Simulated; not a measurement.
# Si2I6Pt, PBE: a self-consistent calculation at fixed positions

Program: an electronic-structure code (development build), plane waves with its own PAW datasets. The cell is a known structure type with other elements put in, then strained and with its atoms displaced. It was generated, and needn't be a real material.

## Input

Lengths are in Å, energies in eV and positions fractional. Keys for the starting density, mixing and convergence are left out.

```yaml
crystal:
  lattice:
    - [-0.187863, 5.307852, 5.357811]
    - [5.243461, -0.032805, 5.202754]
    - [5.321275, 5.230609, -0.11062]
  atoms:
    - { symbol: Si, position: [0.30223, 0.18694, 0.253388] }
    - { symbol: Si, position: [0.772009, 0.763451, 0.754173] }
    - { symbol: I, position: [0.198274, 0.249464, 0.767075] }
    - { symbol: I, position: [0.75096, 0.800674, 0.226283] }
    - { symbol: I, position: [0.805953, 0.220784, 0.221822] }
    - { symbol: I, position: [0.221635, 0.736895, 0.783764] }
    - { symbol: I, position: [0.251023, 0.736191, 0.256202] }
    - { symbol: I, position: [0.760146, 0.256061, 0.770167] }
    - { symbol: Pt, position: [0.007139, 0.049177, 0.001383] }
kpoints:
  mp_grid: { grid: [3, 3, 3], shift: [0.0, 0.0, 0.5] }
magnetization:
  spin_polarized: false
scf:
  occupations: { method: fermi_dirac }
  lower_state_search: "off"
hamiltonian:
  pseudopotentials: { kind: paw }
  xc: pbe
basis:
  ecutwfc: 420
```

## Result

- Free energy: -58861.5733 eV per cell, -6540.1748 eV per atom (its zero depends on the PAW datasets)
- Energy extrapolated to zero smearing: -58861.4484 eV per cell
- Valence electrons: 128
- k-points at the start of the run: 14
- Spin: not polarised

Electrons near each atom are the smooth valence density's integral over a sphere (radii in Å: Si 1.40, I 1.40, Pt 1.40). The spheres may overlap, only waves up to 11 Å⁻¹ are summed, and the values aren't ionic charges.

| Atom | Electrons |
|---|---|
| Si 1 | 2.44 |
| Si 2 | 2.43 |
| I 3 | 15.61 |
| I 4 | 15.07 |
| I 5 | 15.61 |
| I 6 | 15.03 |
| I 7 | 15.06 |
| I 8 | 15.13 |
| Pt 9 | 18.12 |

Long-wave Fourier components of the smooth valence density, as its integral over the cell times exp(-iG·r), in electrons:

| h k l | d, Å | Re | Im |
|---|---|---|---|
| 1 0 0 | 6.317 | 28.7 | -0.53 |
| 0 0 1 | 6.196 | 26.5 | -0.25 |
| 0 1 0 | 6.079 | 20.5 | -5.08 |
| 1 1 1 | 6.030 | 22.9 | -5.68 |
| 0 1 1 | 5.370 | 38.2 | -14.0 |
| 1 1 0 | 5.331 | 38.1 | -3.94 |
| 1 0 1 | 5.285 | 37.8 | 5.87 |
| 1 0 -1 | 3.881 | -4.47 | -1.73 |
| 1 -1 0 | 3.806 | -8.34 | 16.1 |
| 2 1 1 | 3.767 | -7.87 | -8.47 |
| 0 1 -1 | 3.739 | -7.87 | 1.72 |
| 1 1 2 | 3.729 | -8.11 | -0.17 |
| 1 2 1 | 3.693 | -9.55 | -10.2 |
| 1 -1 -1 | 3.298 | 2.66 | 5.83 |

This state isn't known to be the ground state.
